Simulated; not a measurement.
# SeY, PBE: a self-consistent calculation at fixed positions

Program: an electronic-structure code (development build), plane waves with its own PAW datasets. The cell is a known structure type with other elements put in, then strained and with its atoms displaced. It was generated, and needn't be a real material.

## Input

Lengths are in Å, energies in eV and positions fractional. Keys for the starting density, mixing and convergence are left out.

```yaml
crystal:
  lattice:
    - [-0.006204, 2.787364, 2.777357]
    - [2.765379, -0.00471, 2.775864]
    - [2.768955, 2.789446, -0.008286]
  atoms:
    - { symbol: Se, position: [0.488467, 0.518733, 0.503364] }
    - { symbol: "Y", position: [0.979955, 0.977152, 0.009839] }
kpoints:
  mp_grid: { grid: [6, 6, 6], shift: [0.5, 0.5, 0.5] }
magnetization:
  spin_polarized: false
scf:
  occupations: { method: fermi_dirac }
  lower_state_search: "off"
hamiltonian:
  pseudopotentials: { kind: paw }
  xc: pbe
basis:
  ecutwfc: 420
```

## Result

- Free energy: -9321.0338 eV per cell, -4660.5169 eV per atom (its zero depends on the PAW datasets)
- Energy extrapolated to zero smearing: -9321.0209 eV per cell
- Valence electrons: 27
- k-points at the start of the run: 108
- Spin: not polarised

Electrons near each atom are the smooth valence density's integral over a sphere (radii in Å: Se 1.40, Y 1.40). The spheres may overlap, only waves up to 11 Å⁻¹ are summed, and the values aren't ionic charges.

| Atom | Electrons |
|---|---|
| Se 1 | 15.34 |
| Y 2 | 9.07 |

Long-wave Fourier components of the smooth valence density, as its integral over the cell times exp(-iG·r), in electrons:

| h k l | d, Å | Re | Im |
|---|---|---|---|
| 0 0 1 | 3.216 | -5.73 | -0.12 |
| 1 0 0 | 3.213 | -5.74 | -0.11 |
| 0 1 0 | 3.211 | -5.69 | 2.17 |
| 1 1 1 | 3.203 | -5.82 | 1.94 |
| 1 0 1 | 2.791 | 15.2 | 0.84 |
| 1 1 0 | 2.781 | 15.0 | 0.81 |
| 0 1 1 | 2.770 | 15.0 | -1.04 |
| 0 1 -1 | 1.972 | 10.3 | -0.19 |
| 2 1 1 | 1.967 | 10.2 | 0.93 |
| 1 -1 0 | 1.967 | 10.2 | 1.41 |
| 1 0 -1 | 1.966 | 10.3 | 1.22 |
| 1 1 2 | 1.965 | 10.3 | -0.28 |
| 1 2 1 | 1.959 | 10.0 | -0.49 |
| 1 0 2 | 1.682 | -4.55 | -0.19 |

This state isn't known to be the ground state.
